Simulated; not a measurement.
# Tl4Sb4S8, PBE: a self-consistent calculation at fixed positions

Program: an electronic-structure code (development build), plane waves with its own PAW datasets. The cell is strained, with displaced atoms. It was generated, and needn't be a real material.

## Input

Lengths are in Å, energies in eV and positions fractional. Keys for the starting density, mixing and convergence are left out.

```yaml
crystal:
  lattice:
    - [6.00881, 0.061652, 0.011994]
    - [-1.349574, 6.002668, 0.039957]
    - [-1.700958, -2.684516, 11.213134]
  atoms:
    - { symbol: Tl, position: [0.560943, 0.30948, 0.659595] }
    - { symbol: Tl, position: [0.431574, 0.709069, 0.33862] }
    - { symbol: Tl, position: [0.125482, 0.254422, 0.923409] }
    - { symbol: Tl, position: [0.919163, 0.747024, 0.075794] }
    - { symbol: Sb, position: [0.54815, 0.176194, 0.146033] }
    - { symbol: Sb, position: [0.431577, 0.807193, 0.845204] }
    - { symbol: Sb, position: [0.036344, 0.23479, 0.440344] }
    - { symbol: Sb, position: [0.968425, 0.809912, 0.621845] }
    - { symbol: S, position: [0.397511, 0.77565, 0.096808] }
    - { symbol: S, position: [0.544829, 0.164999, 0.923825] }
    - { symbol: S, position: [0.005896, 0.219953, 0.174019] }
    - { symbol: S, position: [0.016428, 0.800716, 0.837068] }
    - { symbol: S, position: [0.632293, 0.252788, 0.390998] }
    - { symbol: S, position: [0.362435, 0.754751, 0.632219] }
    - { symbol: S, position: [0.007916, 0.827537, 0.370705] }
    - { symbol: S, position: [0.042653, 0.216499, 0.643627] }
kpoints:
  mp_grid: { grid: [3, 3, 2], shift: [0.5, 0.5, 0.0] }
magnetization:
  spin_polarized: false
scf:
  occupations: { method: gaussian, width: 0.0845 }
  lower_state_search: "off"
hamiltonian:
  pseudopotentials: { kind: paw }
  xc: pbe
basis:
  ecutwfc: 420
```

## Result

- Free energy: -78933.4265 eV per cell, -4933.3392 eV per atom (its zero depends on the PAW datasets)
- Energy extrapolated to zero smearing: -78933.4265 eV per cell
- Valence electrons: 160
- k-points at the start of the run: 10
- Spin: not polarised

Electrons near each atom are the smooth valence density's integral over a sphere (radii in Å: Tl 1.40, Sb 1.40, S 1.32). The spheres may overlap, only waves up to 11 Å⁻¹ are summed, and the values aren't ionic charges.

| Atom | Electrons |
|---|---|
| Tl 1 | 11.17 |
| Tl 2 | 11.19 |
| Tl 3 | 11.27 |
| Tl 4 | 11.22 |
| Sb 5 | 13.03 |
| Sb 6 | 13.39 |
| Sb 7 | 13.13 |
| Sb 8 | 13.10 |
| S 9 | 5.35 |
| S 10 | 5.62 |
| S 11 | 5.19 |
| S 12 | 5.43 |
| S 13 | 5.28 |
| S 14 | 5.39 |
| S 15 | 5.26 |
| S 16 | 5.45 |

Long-wave Fourier components of the smooth valence density, as its integral over the cell times exp(-iG·r), in electrons:

| h k l | d, Å | Re | Im |
|---|---|---|---|
| 0 0 1 | 11.235 | 1.48 | 5.05 |
| 0 1 0 | 5.863 | 17.7 | 0.15 |
| 1 0 0 | 5.766 | 2.69 | -8.53 |
| 0 1 -1 | 5.754 | 13.9 | 2.47 |
| 0 0 2 | 5.618 | 3.50 | -4.41 |
| 1 0 -1 | 5.586 | -19.5 | -5.43 |
| 0 1 1 | 4.777 | -1.53 | 4.77 |
| 1 0 1 | 4.769 | -5.36 | 0.40 |
| 1 -1 0 | 4.726 | -3.77 | -0.87 |
| 0 1 -2 | 4.605 | 2.21 | -8.74 |
| 1 0 -2 | 4.479 | 4.38 | 2.93 |
| 1 -1 1 | 4.392 | -1.63 | 0.43 |
| 1 -1 -1 | 4.321 | -15.4 | -8.91 |
| 1 1 -1 | 3.814 | -19.5 | 3.16 |

This state isn't known to be the ground state.
